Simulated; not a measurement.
# Pd4Ta4P8, PBE: a self-consistent calculation at fixed positions

Program: an electronic-structure code (development build), plane waves with its own PAW datasets. The cell is a known structure type with other elements put in, then strained and with its atoms displaced. It was generated, and needn't be a real material.

## Input

Lengths are in Å, energies in eV and positions fractional. Keys for the starting density, mixing and convergence are left out.

```yaml
crystal:
  lattice:
    - [5.386106, -0.005412, 0.025582]
    - [-0.003346, 3.334186, -0.009444]
    - [0.057456, -0.034305, 12.094202]
  atoms:
    - { symbol: Pd, position: [0.012734, 0.243392, 0.416942] }
    - { symbol: Pd, position: [0.473553, 0.762462, 0.918896] }
    - { symbol: Pd, position: [0.526201, 0.254257, 0.085827] }
    - { symbol: Pd, position: [0.979953, 0.763442, 0.582616] }
    - { symbol: Ta, position: [0.019664, 0.24418, 0.164091] }
    - { symbol: Ta, position: [0.486135, 0.714851, 0.669568] }
    - { symbol: Ta, position: [0.499796, 0.25927, 0.325085] }
    - { symbol: Ta, position: [0.985969, 0.758375, 0.83211] }
    - { symbol: P, position: [0.194504, 0.228997, 0.963691] }
    - { symbol: P, position: [0.3025, 0.762394, 0.462685] }
    - { symbol: P, position: [0.692216, 0.255458, 0.535617] }
    - { symbol: P, position: [0.813579, 0.751246, 0.032037] }
    - { symbol: P, position: [0.124198, 0.244564, 0.68883] }
    - { symbol: P, position: [0.376904, 0.74225, 0.18262] }
    - { symbol: P, position: [0.644669, 0.26354, 0.803086] }
    - { symbol: P, position: [0.856674, 0.747075, 0.305666] }
kpoints:
  mp_grid: { grid: [4, 5, 2], shift: [0.0, 0.5, 0.5] }
magnetization:
  spin_polarized: false
scf:
  occupations: { method: fermi_dirac }
  lower_state_search: "off"
hamiltonian:
  pseudopotentials: { kind: paw }
  xc: pbe
basis:
  ecutwfc: 420
```

## Result

- Free energy: -73672.0879 eV per cell, -4604.5055 eV per atom (its zero depends on the PAW datasets)
- Energy extrapolated to zero smearing: -73672.0055 eV per cell
- Valence electrons: 164
- k-points at the start of the run: 20
- Spin: not polarised

Electrons near each atom are the smooth valence density's integral over a sphere (radii in Å: Pd 1.40, Ta 1.40, P 1.39). The spheres may overlap, only waves up to 11 Å⁻¹ are summed, and the values aren't ionic charges.

| Atom | Electrons |
|---|---|
| Pd 1 | 18.15 |
| Pd 2 | 18.11 |
| Pd 3 | 18.28 |
| Pd 4 | 18.23 |
| Ta 5 | 11.50 |
| Ta 6 | 11.52 |
| Ta 7 | 11.49 |
| Ta 8 | 11.56 |
| P 9 | 5.30 |
| P 10 | 5.20 |
| P 11 | 5.23 |
| P 12 | 5.23 |
| P 13 | 5.39 |
| P 14 | 5.58 |
| P 15 | 5.28 |
| P 16 | 5.23 |

Long-wave Fourier components of the smooth valence density, as its integral over the cell times exp(-iG·r), in electrons:

| h k l | d, Å | Re | Im |
|---|---|---|---|
| 0 0 1 | 12.094 | 0.91 | -0.37 |
| 0 0 2 | 6.047 | 11.9 | -1.52 |
| 1 0 0 | 5.386 | 0.38 | -0.10 |
| 1 0 1 | 4.938 | -31.5 | 0.57 |
| 1 0 -1 | 4.903 | -31.0 | -1.69 |
| 1 0 2 | 4.041 | 4.73 | 0.86 |
| 0 0 3 | 4.031 | -0.34 | -0.05 |
| 1 0 -2 | 4.003 | -1.54 | -0.78 |
| 0 1 0 | 3.334 | 0.94 | -0.21 |
| 1 0 3 | 3.242 | -20.2 | -1.52 |
| 0 1 -1 | 3.219 | 40.2 | 0.15 |
| 1 0 -3 | 3.213 | -22.4 | 0.62 |
| 0 1 1 | 3.210 | -39.0 | 0.19 |
| 0 0 4 | 3.023 | -29.7 | 0.22 |

This state isn't known to be the ground state.
